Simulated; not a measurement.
# CdF, PBE: a self-consistent calculation at fixed positions

Program: an electronic-structure code (development build), plane waves with its own PAW datasets. The cell is a known structure type with other elements put in, then strained and with its atoms displaced. It was generated, and needn't be a real material.

## Input

Lengths are in Å, energies in eV and positions fractional. Keys for the starting density, mixing and convergence are left out.

```yaml
crystal:
  lattice:
    - [-0.001714, 2.762939, 2.756003]
    - [2.76208, 0.001414, 2.752875]
    - [2.764738, 2.762468, -0.001243]
  atoms:
    - { symbol: Cd, position: [0.004189, 0.008344, 0.952381] }
    - { symbol: F, position: [0.528506, 0.533568, 0.463967] }
kpoints:
  mp_grid: { grid: [6, 6, 6], shift: [0.0, 0.0, 0.5] }
magnetization:
  spin_polarized: false
scf:
  occupations: { method: fermi_dirac }
  lower_state_search: "off"
hamiltonian:
  pseudopotentials: { kind: paw }
  xc: pbe
basis:
  ecutwfc: 420
```

## Result

- Free energy: -9062.3875 eV per cell, -4531.1937 eV per atom (its zero depends on the PAW datasets)
- Energy extrapolated to zero smearing: -9062.3720 eV per cell
- Valence electrons: 27
- k-points at the start of the run: 108
- Spin: not polarised

Electrons near each atom are the smooth valence density's integral over a sphere (radii in Å: Cd 1.40, F 0.96). The spheres may overlap, only waves up to 11 Å⁻¹ are summed, and the values aren't ionic charges.

| Atom | Electrons |
|---|---|
| Cd 1 | 18.39 |
| F 2 | 6.59 |

Long-wave Fourier components of the smooth valence density, as its integral over the cell times exp(-iG·r), in electrons:

| h k l | d, Å | Re | Im |
|---|---|---|---|
| 1 0 0 | 3.189 | 8.37 | 0.64 |
| 0 0 1 | 3.189 | 7.81 | 2.84 |
| 1 1 1 | 3.187 | 8.03 | 3.96 |
| 0 1 0 | 3.185 | 8.39 | 0.45 |
| 0 1 1 | 2.764 | 17.6 | 3.18 |
| 1 0 1 | 2.762 | 17.4 | 3.66 |
| 1 1 0 | 2.755 | 17.5 | -2.99 |
| 1 1 2 | 1.954 | 11.7 | 4.74 |
| 1 -1 0 | 1.954 | 12.9 | 0.36 |
| 1 0 -1 | 1.953 | 12.1 | -4.41 |
| 2 1 1 | 1.951 | 12.5 | 0.46 |
| 0 1 -1 | 1.950 | 12.0 | -4.73 |
| 1 2 1 | 1.950 | 12.5 | 0.11 |
| 0 1 2 | 1.667 | 3.14 | 2.99 |

This state isn't known to be the ground state.
